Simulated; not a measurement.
# Cl2Os, a composed functional: a self-consistent calculation at fixed positions

Program: an electronic-structure code (development build), plane waves with its own PAW datasets. The cell is a crystal's, with a point defect. It was generated, and needn't be a real material.

## Input

Lengths are in Å, energies in eV and positions fractional. Keys for the starting density, mixing and convergence are left out.

```yaml
crystal:
  lattice:
    - [3.52838, 0.0031, 0.015075]
    - [-1.761505, 3.054333, -0.003231]
    - [-1.738674, 1.025198, 5.809479]
  atoms:
    - { symbol: Cl, position: [0.01554, 0.975585, 0.011396] }
    - { symbol: Os, position: [0.228797, 0.727035, 0.771863] }
    - { symbol: Cl, position: [0.763342, 0.25984, 0.259352] }
kpoints:
  mp_grid: { grid: [6, 6, 3], shift: [0.5, 0.5, 0.0] }
magnetization:
  spin_polarized: false
scf:
  occupations: { method: fermi_dirac }
  lower_state_search: "off"
hamiltonian:
  pseudopotentials: { kind: paw }
  xc: { exchange: { b88: 0.35, pbe: 0.65 }, correlation: pbe }
basis:
  ecutwfc: 420
```

## Result

- Free energy: -13554.7801 eV per cell, -4518.2600 eV per atom (its zero depends on the PAW datasets)
- Energy extrapolated to zero smearing: -13554.7334 eV per cell
- Valence electrons: 30
- k-points at the start of the run: 54
- Spin: not polarised

Electrons near each atom are the smooth valence density's integral over a sphere (radii in Å: Cl 1.28, Os 1.40). The spheres may overlap, only waves up to 11 Å⁻¹ are summed, and the values aren't ionic charges.

| Atom | Electrons |
|---|---|
| Cl 1 | 6.31 |
| Os 2 | 14.39 |
| Cl 3 | 6.20 |

Long-wave Fourier components of the smooth valence density, as its integral over the cell times exp(-iG·r), in electrons:

| h k l | d, Å | Re | Im |
|---|---|---|---|
| 0 0 1 | 5.815 | 7.19 | 7.10 |
| 1 0 0 | 3.017 | 4.84 | -5.75 |
| 0 1 0 | 3.009 | 1.79 | 5.90 |
| 1 -1 -1 | 3.005 | 2.24 | 4.86 |
| 0 0 2 | 2.908 | -8.59 | 2.60 |
| 1 -1 0 | 2.887 | -8.88 | -0.56 |
| 0 1 1 | 2.886 | -8.78 | 0.69 |
| 1 0 -1 | 2.878 | -8.41 | -2.43 |
| 1 0 1 | 2.514 | 12.4 | -0.88 |
| 0 1 -1 | 2.499 | 11.9 | 2.61 |
| 1 -1 -2 | 2.494 | 12.0 | 1.93 |
| 1 -1 1 | 2.305 | 1.09 | -5.00 |
| 0 1 2 | 2.302 | 1.48 | -4.39 |
| 1 0 -2 | 2.290 | -0.60 | 3.92 |

This state isn't known to be the ground state.
